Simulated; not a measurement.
# Ag3Ga12, r2SCAN: a self-consistent calculation at fixed positions

Program: an electronic-structure code (development build), plane waves with its own PAW datasets. The cell is a slab in vacuum. It was generated, and needn't be a real material.

## Input

Lengths are in Å, energies in eV and positions fractional. Keys for the starting density, mixing and convergence are left out.

```yaml
crystal:
  lattice:
    - [4.147112, 0.0, 0.0]
    - [0.010049, 4.144591, 0.0]
    - [0.0, 0.0, 22.900453]
  atoms:
    - { symbol: Ag, position: [0.643909, 0.30052, 0.149197] }
    - { symbol: Ag, position: [0.172059, 0.950344, 0.361787] }
    - { symbol: Ag, position: [0.673271, 0.400096, 0.587766] }
    - { symbol: Ga, position: [0.206564, 0.750043, 0.099263] }
    - { symbol: Ga, position: [0.735152, 0.374931, 0.308364] }
    - { symbol: Ga, position: [0.223586, 0.986829, 0.529957] }
    - { symbol: Ga, position: [0.140943, 0.863279, 0.201724] }
    - { symbol: Ga, position: [0.687133, 0.47076, 0.40207] }
    - { symbol: Ga, position: [0.210521, 0.002365, 0.626921] }
    - { symbol: Ga, position: [0.100478, 0.316531, 0.026685] }
    - { symbol: Ga, position: [0.626662, 0.944555, 0.250646] }
    - { symbol: Ga, position: [0.198784, 0.428192, 0.477109] }
    - { symbol: Ga, position: [0.69017, 0.931087, 0.030587] }
    - { symbol: Ga, position: [0.185926, 0.474868, 0.247199] }
    - { symbol: Ga, position: [0.736877, 0.977425, 0.485492] }
kpoints:
  mp_grid: { grid: [4, 4, 1], shift: [0.0, 0.5, 0.0] }
magnetization:
  spin_polarized: false
scf:
  occupations: { method: gaussian, width: 0.055 }
  lower_state_search: "off"
hamiltonian:
  pseudopotentials: { kind: paw }
  xc: r2scan
basis:
  ecutwfc: 500
```

## Result

- Free energy: -68285.5932 eV per cell, -4552.3729 eV per atom (its zero depends on the PAW datasets)
- Energy extrapolated to zero smearing: -68285.5830 eV per cell
- Valence electrons: 213
- k-points at the start of the run: 8
- Spin: not polarised

Electrons near each atom are the smooth valence density's integral over a sphere (radii in Å: Ag 1.40, Ga 1.40). The spheres may overlap, only waves up to 11 Å⁻¹ are summed, and the values aren't ionic charges.

| Atom | Electrons |
|---|---|
| Ag 1 | 17.97 |
| Ag 2 | 17.97 |
| Ag 3 | 17.95 |
| Ga 4 | 12.08 |
| Ga 5 | 12.53 |
| Ga 6 | 12.72 |
| Ga 7 | 12.85 |
| Ga 8 | 12.18 |
| Ga 9 | 11.86 |
| Ga 10 | 11.94 |
| Ga 11 | 12.39 |
| Ga 12 | 12.23 |
| Ga 13 | 11.90 |
| Ga 14 | 12.66 |
| Ga 15 | 12.21 |

Long-wave Fourier components of the smooth valence density, as its integral over the cell times exp(-iG·r), in electrons:

| h k l | d, Å | Re | Im |
|---|---|---|---|
| 0 0 1 | 22.901 | -39.6 | -80.8 |
| 0 0 2 | 11.450 | 22.4 | -35.2 |
| 0 0 3 | 7.633 | -2.88 | 10.7 |
| 0 0 4 | 5.725 | 5.15 | -21.3 |
| 0 0 5 | 4.580 | 17.2 | -12.3 |
| 1 0 0 | 4.147 | 3.39 | -4.76 |
| 0 1 0 | 4.145 | 13.2 | -15.2 |
| 1 0 1 | 4.081 | 4.00 | -0.13 |
| 1 0 -1 | 4.081 | 1.09 | 3.94 |
| 0 1 1 | 4.078 | 0.69 | 10.3 |
| 0 1 -1 | 4.078 | -5.17 | 6.31 |
| 1 0 2 | 3.899 | -1.13 | 7.25 |
| 1 0 -2 | 3.899 | 10.5 | -6.81 |
| 0 1 2 | 3.897 | 0.75 | -13.5 |

This state isn't known to be the ground state.
